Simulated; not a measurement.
# Ru2ReAl3, revPBE: a self-consistent calculation at fixed positions

Program: an electronic-structure code (development build), plane waves with its own PAW datasets. The cell is a known structure type with other elements put in, at an estimated volume. It was generated, and needn't be a real material.

## Input

Lengths are in Å, energies in eV and positions fractional. Keys for the starting density, mixing and convergence are left out.

```yaml
crystal:
  lattice:
    - [2.57344727, 4.45733867, 0.0]
    - [-2.57344727, 4.45733867, 0.0]
    - [0.0, 0.0, 3.9931759]
  atoms:
    - { symbol: Ru, position: [0.3333, 0.3334, 0.0] }
    - { symbol: Ru, position: [0.6666, 0.6667, 0.0] }
    - { symbol: Re, position: [0.0, 0.0, 0.0] }
    - { symbol: Al, position: [0.5, 0.5, 0.5] }
    - { symbol: Al, position: [0.5, 0.0, 0.5] }
    - { symbol: Al, position: [0.0, 0.5, 0.5] }
kpoints:
  mp_grid: { grid: [4, 4, 5], shift: [0.0, 0.0, 0.5] }
magnetization:
  spin_polarized: false
scf:
  occupations: { method: fermi_dirac, width: 0.1089 }
  lower_state_search: "off"
hamiltonian:
  pseudopotentials: { kind: paw }
  xc: revpbe
basis:
  ecutwfc: 420
```

## Result

- Free energy: -24263.5404 eV per cell, -4043.9234 eV per atom (its zero depends on the PAW datasets)
- Energy extrapolated to zero smearing: -24263.4138 eV per cell
- Valence electrons: 56
- k-points at the start of the run: 21
- Spin: not polarised

Electrons near each atom are the smooth valence density's integral over a sphere (radii in Å: Ru 1.40, Re 1.40, Al 1.40). The spheres may overlap, only waves up to 11 Å⁻¹ are summed, and the values aren't ionic charges.

| Atom | Electrons |
|---|---|
| Ru 1 | 15.45 |
| Ru 2 | 15.45 |
| Re 3 | 13.13 |
| Al 4 | 2.69 |
| Al 5 | 2.69 |
| Al 6 | 2.69 |

Long-wave Fourier components of the smooth valence density, as its integral over the cell times exp(-iG·r), in electrons:

| h k l | d, Å | Re | Im |
|---|---|---|---|
| 0 1 0 | 4.457 | -2.89 | 0.00 |
| 1 0 0 | 4.457 | -2.89 | 0.00 |
| 1 1 0 | 4.457 | -2.88 | 0.00 |
| 0 0 1 | 3.993 | 30.7 | 0.00 |
| 0 1 1 | 2.974 | -1.02 | 0.00 |
| 0 1 -1 | 2.974 | -1.02 | 0.00 |
| 1 0 1 | 2.974 | -1.02 | 0.00 |
| 1 0 -1 | 2.974 | -1.02 | 0.00 |
| 1 1 1 | 2.974 | -1.01 | 0.00 |
| 1 1 -1 | 2.974 | -1.01 | 0.00 |
| 1 -1 0 | 2.573 | 23.1 | 0.01 |
| 1 2 0 | 2.573 | 23.1 | -0.01 |
| 2 1 0 | 2.573 | 23.1 | 0.01 |
| 0 2 0 | 2.229 | -1.45 | 0.00 |

This state isn't known to be the ground state.
